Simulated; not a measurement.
# Ag2InGd, a composed functional +U: a self-consistent calculation at fixed positions

Program: an electronic-structure code (development build), plane waves with its own PAW datasets. The cell is a crystal's, with a point defect. It was generated, and needn't be a real material.

## Input

Lengths are in Å, energies in eV and positions fractional. Keys for the starting density, mixing and convergence are left out.

```yaml
crystal:
  lattice:
    - [-0.013813, 3.505139, 3.72912]
    - [3.527478, 0.00751, 3.707798]
    - [3.494083, 3.450422, 0.040904]
  atoms:
    - { symbol: Ag, position: [0.25614, 0.272218, 0.207765] }
    - { symbol: In, position: [0.737889, 0.742317, 0.762961] }
    - { symbol: Gd, position: [0.024629, 0.940951, 0.034463] }
    - { symbol: Ag, position: [0.483076, 0.502578, 0.495448] }
kpoints:
  mp_grid: { grid: [4, 5, 5], shift: [0.0, 0.0, 0.5] }
magnetization:
  spin_polarized: false
scf:
  occupations: { method: fermi_dirac }
hamiltonian:
  pseudopotentials: { kind: paw }
  xc:
    exchange: { pbe: { weight: 1.0, kappa: 0.751, mu: 0.2007 } }
    correlation: pbe
  hubbard:
    projectors: all-electron-ortho-atomic
    sites: [{ species: Gd, l: f, u_eff: 6.1 }]
basis:
  ecutwfc: 420
```

## Result

- Free energy: -30032.2718 eV per cell, -7508.0680 eV per atom (its zero depends on the PAW datasets)
- Energy extrapolated to zero smearing: -30032.2305 eV per cell
- Valence electrons: 69
- k-points at the start of the run: 51
- Spin: not polarised

Electrons near each atom are the smooth valence density's integral over a sphere (radii in Å: Ag 1.40, In 1.40, Gd 1.40). The spheres may overlap, only waves up to 11 Å⁻¹ are summed, and the values aren't ionic charges.

| Atom | Electrons |
|---|---|
| Ag 1 | 18.06 |
| In 2 | 11.51 |
| Gd 3 | 16.02 |
| Ag 4 | 18.00 |

Eigenvalues of the Hubbard occupation matrices (for one spin):

- Gd 3 4f: 0.00 0.00 0.00 0.98 0.98 0.98 0.99

Long-wave Fourier components of the smooth valence density, as its integral over the cell times exp(-iG·r), in electrons:

| h k l | d, Å | Re | Im |
|---|---|---|---|
| 1 0 0 | 4.145 | -3.36 | -9.33 |
| 1 1 1 | 4.121 | -2.77 | 3.80 |
| 0 1 0 | 4.113 | -5.44 | -0.47 |
| 0 0 1 | 4.060 | 2.42 | -8.39 |
| 1 1 0 | 3.697 | 3.45 | 5.42 |
| 0 1 1 | 3.517 | 3.37 | 0.55 |
| 1 0 1 | 3.473 | 2.79 | -5.55 |
| 1 2 1 | 2.556 | 36.9 | 4.44 |
| 2 1 1 | 2.554 | 37.2 | 2.35 |
| 1 0 -1 | 2.541 | 36.8 | -0.88 |
| 0 1 -1 | 2.510 | 34.5 | 1.02 |
| 1 -1 0 | 2.488 | 35.3 | -1.88 |
| 1 1 2 | 2.455 | 35.2 | 3.10 |
| 2 2 1 | 2.217 | -3.43 | -4.39 |

This state isn't known to be the ground state.
